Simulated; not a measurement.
# Cu5Re, PBE with spin-orbit coupling: a self-consistent calculation at fixed positions

Program: an electronic-structure code (development build), plane waves with its own PAW datasets. The cell is a known structure type with other elements put in, then strained and with its atoms displaced. It was generated, and needn't be a real material.

## Input

Lengths are in Å, energies in eV and positions fractional. Keys for the starting density, mixing and convergence are left out.

```yaml
crystal:
  lattice:
    - [0.010147, 3.448723, 3.412941]
    - [3.433956, 0.00895, 3.414138]
    - [3.448797, 3.464762, -0.005891]
  atoms:
    - { symbol: Cu, position: [0.25302, 0.251218, 0.232011] }
    - { symbol: Cu, position: [0.622687, 0.629291, 0.620187] }
    - { symbol: Cu, position: [0.129981, 0.628092, 0.624092] }
    - { symbol: Cu, position: [0.626431, 0.611224, 0.132145] }
    - { symbol: Cu, position: [0.614553, 0.131109, 0.622303] }
    - { symbol: Re, position: [0.005732, 0.99867, 0.993301] }
kpoints:
  mp_grid: { grid: [5, 5, 5], shift: [0.0, 0.5, 0.5] }
magnetization:
  noncollinear: true
  spin_orbit: true
scf:
  occupations: { method: fermi_dirac, width: 0.0636 }
hamiltonian:
  pseudopotentials: { kind: paw_fr }
  xc: pbe
basis:
  ecutwfc: 420
```

## Result

- Free energy: -44019.9036 eV per cell, -7336.6506 eV per atom (its zero depends on the PAW datasets)
- Energy extrapolated to zero smearing: -44019.8600 eV per cell
- Valence electrons: 110
- k-points at the start of the run: 63
- Spin: spinor wavefunctions, with every site's spin moment under 0.01 μB

Electrons near each atom are the smooth valence density's integral over a sphere (radii in Å: Cu 1.40, Re 1.40). The spheres may overlap, only waves up to 11 Å⁻¹ are summed, and the values aren't ionic charges.

| Atom | Electrons |
|---|---|
| Cu 1 | 18.32 |
| Cu 2 | 18.90 |
| Cu 3 | 18.91 |
| Cu 4 | 18.90 |
| Cu 5 | 18.91 |
| Re 6 | 13.17 |

Long-wave Fourier components of the smooth valence density, as its integral over the cell times exp(-iG·r), in electrons:

| h k l | d, Å | Re | Im |
|---|---|---|---|
| 0 0 1 | 3.980 | -11.7 | 6.13 |
| 1 1 1 | 3.971 | -13.6 | -6.74 |
| 0 1 0 | 3.958 | -13.4 | 5.84 |
| 1 0 0 | 3.956 | -13.9 | 5.12 |
| 1 0 1 | 3.452 | -2.80 | -1.36 |
| 0 1 1 | 3.436 | -6.48 | -1.17 |
| 1 1 0 | 3.417 | -4.73 | 0.17 |
| 1 1 2 | 2.444 | 19.0 | 2.76 |
| 0 1 -1 | 2.431 | 19.3 | -3.84 |
| 1 -1 0 | 2.427 | 19.2 | -2.32 |
| 2 1 1 | 2.426 | 19.2 | 3.04 |
| 1 0 -1 | 2.424 | 19.1 | -1.75 |
| 1 2 1 | 2.421 | 19.0 | 1.92 |
| 1 0 2 | 2.084 | 18.1 | 29.0 |

A later search on this cell and these settings reached a state 9.2 meV per atom lower, so the state above isn't the ground state.
